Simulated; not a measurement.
# Bi2Cd2I2Y4, RPBE: a self-consistent calculation at fixed positions

Program: an electronic-structure code (development build), plane waves with its own PAW datasets. The cell is a known structure type with other elements put in, at an estimated volume. It was generated, and needn't be a real material.

## Input

Lengths are in Å, energies in eV and positions fractional. Keys for the starting density, mixing and convergence are left out.

```yaml
crystal:
  lattice:
    - [0.0, 4.204256, 0.0]
    - [6.849467, -2.102128, 0.0]
    - [0.157008, 0.0, -10.221598]
  atoms:
    - { symbol: Bi, position: [0.28679, 0.57358, 0.31286] }
    - { symbol: Bi, position: [0.71321, 0.42642, 0.68714] }
    - { symbol: Cd, position: [0.0, 0.0, 0.5] }
    - { symbol: Cd, position: [0.0, 0.0, 0.0] }
    - { symbol: I, position: [0.36088, 0.72176, 0.9234] }
    - { symbol: I, position: [0.63912, 0.27824, 0.0766] }
    - { symbol: "Y", position: [0.92128, 0.84256, 0.25835] }
    - { symbol: "Y", position: [0.07872, 0.15744, 0.74165] }
    - { symbol: "Y", position: [0.35803, 0.71606, 0.55798] }
    - { symbol: "Y", position: [0.64197, 0.28394, 0.44202] }
kpoints:
  mp_grid: { grid: [5, 3, 2], shift: [0.5, 0.5, 0.0] }
magnetization:
  spin_polarized: false
scf:
  occupations: { method: fermi_dirac, width: 0.0283 }
  lower_state_search: "off"
hamiltonian:
  pseudopotentials: { kind: paw }
  xc: rpbe
basis:
  ecutwfc: 420
```

## Result

- Free energy: -71814.6424 eV per cell, -7181.4642 eV per atom (its zero depends on the PAW datasets)
- Energy extrapolated to zero smearing: -71814.6314 eV per cell
- Valence electrons: 148
- k-points at the start of the run: 16
- Spin: not polarised

Electrons near each atom are the smooth valence density's integral over a sphere (radii in Å: Bi 1.40, Cd 1.40, I 1.40, Y 1.40). The spheres may overlap, only waves up to 11 Å⁻¹ are summed, and the values aren't ionic charges.

| Atom | Electrons |
|---|---|
| Bi 1 | 13.25 |
| Bi 2 | 13.25 |
| Cd 3 | 19.15 |
| Cd 4 | 18.89 |
| I 5 | 15.07 |
| I 6 | 15.07 |
| Y 7 | 9.03 |
| Y 8 | 9.03 |
| Y 9 | 8.97 |
| Y 10 | 8.97 |

Long-wave Fourier components of the smooth valence density, as its integral over the cell times exp(-iG·r), in electrons:

| h k l | d, Å | Re | Im |
|---|---|---|---|
| 0 0 1 | 10.222 | -2.41 | 0.00 |
| 0 1 0 | 6.849 | 14.0 | 0.00 |
| 0 1 1 | 5.731 | 12.1 | 0.00 |
| 0 1 -1 | 5.650 | 1.31 | 0.00 |
| 0 0 2 | 5.111 | 29.8 | 0.00 |
| 0 1 2 | 4.127 | 13.4 | 0.00 |
| 0 1 -2 | 4.066 | 51.9 | 0.00 |
| 1 0 0 | 4.019 | 14.4 | 0.00 |
| 1 -1 0 | 4.019 | 14.4 | 0.00 |
| 1 0 1 | 3.746 | -4.31 | 0.00 |
| 1 -1 -1 | 3.746 | -4.30 | 0.00 |
| 1 0 -1 | 3.735 | -5.51 | 0.00 |
| 1 -1 1 | 3.735 | -5.52 | 0.00 |
| 0 2 0 | 3.424 | 3.20 | 0.00 |

This state isn't known to be the ground state.
